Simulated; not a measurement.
# Sr2GaTaO6, PBE: a self-consistent calculation at fixed positions

Program: an electronic-structure code (development build), plane waves with its own PAW datasets. The cell is strained, with displaced atoms. It was generated, and needn't be a real material.

## Input

Lengths are in Å, energies in eV and positions fractional. Keys for the starting density, mixing and convergence are left out.

```yaml
crystal:
  lattice:
    - [-0.000788, 5.673364, 0.00318]
    - [5.672437, -0.000788, 0.002662]
    - [2.83394, 2.834037, -4.015478]
  atoms:
    - { symbol: Sr, position: [0.734708, 0.220925, 0.536006] }
    - { symbol: Sr, position: [0.278276, 0.734982, 0.484835] }
    - { symbol: Ga, position: [0.006117, 0.024307, 0.969807] }
    - { symbol: Ta, position: [0.47835, 0.50862, 0.020385] }
    - { symbol: O, position: [0.252723, 0.24018, 0.500841] }
    - { symbol: O, position: [0.754611, 0.704203, 0.516326] }
    - { symbol: O, position: [0.279443, 0.289364, 0.936513] }
    - { symbol: O, position: [0.25639, 0.760179, 0.024141] }
    - { symbol: O, position: [0.789817, 0.69595, 0.988197] }
    - { symbol: O, position: [0.749084, 0.255168, 0.985395] }
kpoints:
  mp_grid: { grid: [4, 4, 5], shift: [0.5, 0.5, 0.0] }
magnetization:
  spin_polarized: false
scf:
  occupations: { method: fermi_dirac }
  lower_state_search: "off"
hamiltonian:
  pseudopotentials: { kind: paw }
  xc: pbe
basis:
  ecutwfc: 420
```

## Result

- Free energy: -24219.5147 eV per cell, -2421.9515 eV per atom (its zero depends on the PAW datasets)
- Energy extrapolated to zero smearing: -24219.5147 eV per cell
- Valence electrons: 82
- k-points at the start of the run: 40
- Spin: not polarised

Electrons near each atom are the smooth valence density's integral over a sphere (radii in Å: Sr 1.40, Ga 1.40, Ta 1.40, O 0.95). The spheres may overlap, only waves up to 11 Å⁻¹ are summed, and the values aren't ionic charges.

| Atom | Electrons |
|---|---|
| Sr 1 | 8.03 |
| Sr 2 | 8.04 |
| Ga 3 | 12.58 |
| Ta 4 | 11.97 |
| O 5 | 5.79 |
| O 6 | 5.67 |
| O 7 | 5.73 |
| O 8 | 5.76 |
| O 9 | 5.72 |
| O 10 | 5.71 |

Long-wave Fourier components of the smooth valence density, as its integral over the cell times exp(-iG·r), in electrons:

| h k l | d, Å | Re | Im |
|---|---|---|---|
| 1 0 0 | 4.637 | -0.14 | -1.52 |
| 0 1 0 | 4.636 | -2.24 | -1.41 |
| 1 0 1 | 4.632 | 1.00 | 1.71 |
| 0 1 1 | 4.632 | 4.07 | 1.56 |
| 0 0 1 | 4.018 | 16.1 | 4.32 |
| 1 -1 0 | 4.012 | 15.5 | 0.03 |
| 1 1 1 | 4.011 | 16.5 | -1.44 |
| 1 1 0 | 2.841 | 14.8 | -0.75 |
| 1 -1 -1 | 2.839 | 13.0 | -3.08 |
| 1 -1 1 | 2.839 | 13.4 | 2.87 |
| 2 0 1 | 2.837 | 14.8 | 1.99 |
| 1 1 2 | 2.837 | 14.3 | -3.75 |
| 0 2 1 | 2.836 | 15.1 | 0.35 |
| 1 0 -1 | 2.424 | 5.25 | -2.61 |

This state isn't known to be the ground state.
